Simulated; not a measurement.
# O4Se4TiGd4, r2SCAN: a self-consistent calculation at fixed positions

Program: an electronic-structure code (development build), plane waves with its own PAW datasets. The cell is strained, with displaced atoms. It was generated, and needn't be a real material.

## Input

Lengths are in Å, energies in eV and positions fractional. Keys for the starting density, mixing and convergence are left out.

```yaml
crystal:
  lattice:
    - [0.010057, 3.711861, -0.013072]
    - [7.749606, -1.834822, 0.027182]
    - [-3.378308, 1.876556, -8.399234]
  atoms:
    - { symbol: O, position: [0.317784, 0.05334, 0.427151] }
    - { symbol: O, position: [0.69277, 0.96593, 0.591532] }
    - { symbol: Se, position: [0.615939, 0.231454, 0.982969] }
    - { symbol: Se, position: [0.37774, 0.760707, 0.019199] }
    - { symbol: Se, position: [0.123132, 0.573017, 0.358043] }
    - { symbol: Se, position: [0.876582, 0.407514, 0.63115] }
    - { symbol: Ti, position: [0.977265, 0.993394, 0.995764] }
    - { symbol: Gd, position: [0.476455, 0.27927, 0.336887] }
    - { symbol: Gd, position: [0.523445, 0.714101, 0.671248] }
    - { symbol: O, position: [0.958177, 0.11144, 0.210054] }
    - { symbol: O, position: [0.035139, 0.874398, 0.773947] }
    - { symbol: Gd, position: [0.773482, 0.88412, 0.318631] }
    - { symbol: Gd, position: [0.240656, 0.116047, 0.664747] }
kpoints:
  mp_grid: { grid: [5, 3, 2], shift: [0.0, 0.0, 0.5] }
magnetization:
  spin_polarized: false
scf:
  occupations: { method: fermi_dirac }
  lower_state_search: standard
hamiltonian:
  pseudopotentials: { kind: paw }
  xc: r2scan
basis:
  ecutwfc: 500
```

## Result

- Free energy: -64068.0383 eV per cell, -4928.3106 eV per atom (its zero depends on the PAW datasets)
- Energy extrapolated to zero smearing: -64067.7098 eV per cell
- Valence electrons: 172
- k-points at the start of the run: 15
- Spin: not polarised

Electrons near each atom are the smooth valence density's integral over a sphere (radii in Å: O 0.95, Se 1.40, Ti 1.40, Gd 1.40). The spheres may overlap, only waves up to 11 Å⁻¹ are summed, and the values aren't ionic charges.

| Atom | Electrons |
|---|---|
| O 1 | 5.86 |
| O 2 | 5.80 |
| Se 3 | 15.08 |
| Se 4 | 15.13 |
| Se 5 | 15.11 |
| Se 6 | 15.16 |
| Ti 7 | 11.60 |
| Gd 8 | 15.93 |
| Gd 9 | 15.91 |
| O 10 | 5.84 |
| O 11 | 5.83 |
| Gd 12 | 15.91 |
| Gd 13 | 16.15 |

Long-wave Fourier components of the smooth valence density, as its integral over the cell times exp(-iG·r), in electrons:

| h k l | d, Å | Re | Im |
|---|---|---|---|
| 0 0 1 | 8.383 | -18.1 | -0.23 |
| 0 1 0 | 7.184 | 24.5 | -1.53 |
| 0 1 -1 | 6.884 | 17.2 | 3.17 |
| 0 1 1 | 4.657 | 10.0 | 4.36 |
| 0 1 -2 | 4.415 | 3.69 | -1.72 |
| 0 0 2 | 4.192 | -1.86 | -2.64 |
| 0 2 -1 | 3.871 | -24.0 | 1.92 |
| 0 2 0 | 3.592 | -13.4 | -0.84 |
| 1 0 0 | 3.585 | -7.78 | 1.08 |
| 1 -1 1 | 3.582 | -0.27 | 2.19 |
| 1 0 1 | 3.459 | -4.24 | 0.62 |
| 0 2 -2 | 3.442 | 1.33 | -2.61 |
| 1 -1 0 | 3.438 | -3.36 | 1.21 |
| 1 -1 2 | 3.167 | -9.78 | -1.66 |

This state isn't known to be the ground state.
